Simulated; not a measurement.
# O6CdV2, r2SCAN +U: a self-consistent calculation at fixed positions

Program: an electronic-structure code (development build), plane waves with its own PAW datasets. The cell is a crystal's, with a point defect. It was generated, and needn't be a real material. It carries a charge of -1 e.

## Input

Lengths are in Å, energies in eV and positions fractional. Keys for the starting density, mixing and convergence are left out.

```yaml
crystal:
  lattice:
    - [-0.010735, 3.618231, 0.003916]
    - [4.733944, -1.823194, 0.003088]
    - [2.635195, -0.014969, -6.532427]
  atoms:
    - { symbol: O, position: [0.296907, 0.602674, 0.562371] }
    - { symbol: O, position: [0.694055, 0.378142, 0.44057] }
    - { symbol: Cd, position: [0.011165, 0.996594, 0.005917] }
    - { symbol: V, position: [0.179417, 0.367141, 0.3674] }
    - { symbol: V, position: [0.811208, 0.623071, 0.641023] }
    - { symbol: O, position: [0.332886, 0.663823, 0.119171] }
    - { symbol: O, position: [0.671848, 0.337697, 0.871961] }
    - { symbol: O, position: [0.021179, 0.056065, 0.300269] }
    - { symbol: O, position: [0.97125, 0.93736, 0.701496] }
kpoints:
  mp_grid: { grid: [5, 4, 3], shift: [0.5, 0.5, 0.0] }
magnetization:
  spin_polarized: true
scf:
  occupations: { method: fermi_dirac, width: 0.0357 }
hamiltonian:
  pseudopotentials: { kind: paw }
  xc: r2scan
  hubbard: { projectors: atomic, sites: [{ species: V, l: d, u_eff: 3.4 }] }
total_charge: -1
basis:
  ecutwfc: 500
```

## Result

- Free energy: -17501.6439 eV per cell, -1944.6271 eV per atom (its zero depends on the PAW datasets)
- Energy extrapolated to zero smearing: -17501.6405 eV per cell
- Valence electrons: 83
- k-points at the start of the run: 30
- Spin: collinear
- Total spin moment of the cell: about 1.0 μB

Electrons near each atom are the smooth valence density's integral over a sphere (radii in Å: O 0.95, Cd 1.40, V 1.40). The spheres may overlap, only waves up to 11 Å⁻¹ are summed, and the values aren't ionic charges. The spin moments are the program's own, from other spheres that don't overlap.

| Atom | Electrons | Spin moment, μB |
|---|---|---|
| O 1 | 5.81 | -0.07 |
| O 2 | 5.81 | -0.07 |
| Cd 3 | 18.67 | 0.00 |
| V 4 | 13.87 | 0.57 |
| V 5 | 14.14 | 0.45 |
| O 6 | 5.70 | -0.09 |
| O 7 | 5.76 | -0.07 |
| O 8 | 5.77 | -0.06 |
| O 9 | 5.77 | -0.06 |

Long-wave Fourier components of the smooth valence density, as the integral over the cell of the density times exp(-iG·r), in electrons:

| h k l | d, Å | Re | Im |
|---|---|---|---|
| 0 0 1 | 6.535 | -2.84 | 0.04 |
| 0 1 1 | 4.502 | 15.0 | -0.02 |
| 0 1 0 | 4.387 | -1.45 | -0.32 |
| 1 -1 0 | 3.350 | 21.9 | -1.12 |
| 1 0 0 | 3.339 | 23.0 | -0.59 |
| 0 1 2 | 3.269 | 30.0 | -0.72 |
| 0 0 2 | 3.268 | 10.8 | -0.96 |
| 1 -1 -1 | 3.174 | -9.31 | -0.99 |
| 1 0 1 | 3.158 | -9.36 | -1.63 |
| 0 1 -1 | 3.140 | 30.9 | 2.73 |
| 1 -1 1 | 2.821 | 21.4 | -1.80 |
| 1 0 -1 | 2.818 | 20.2 | -0.21 |
| 1 -1 -2 | 2.529 | 4.61 | 0.91 |
| 1 0 2 | 2.518 | 4.12 | -2.42 |

This state isn't known to be the ground state.
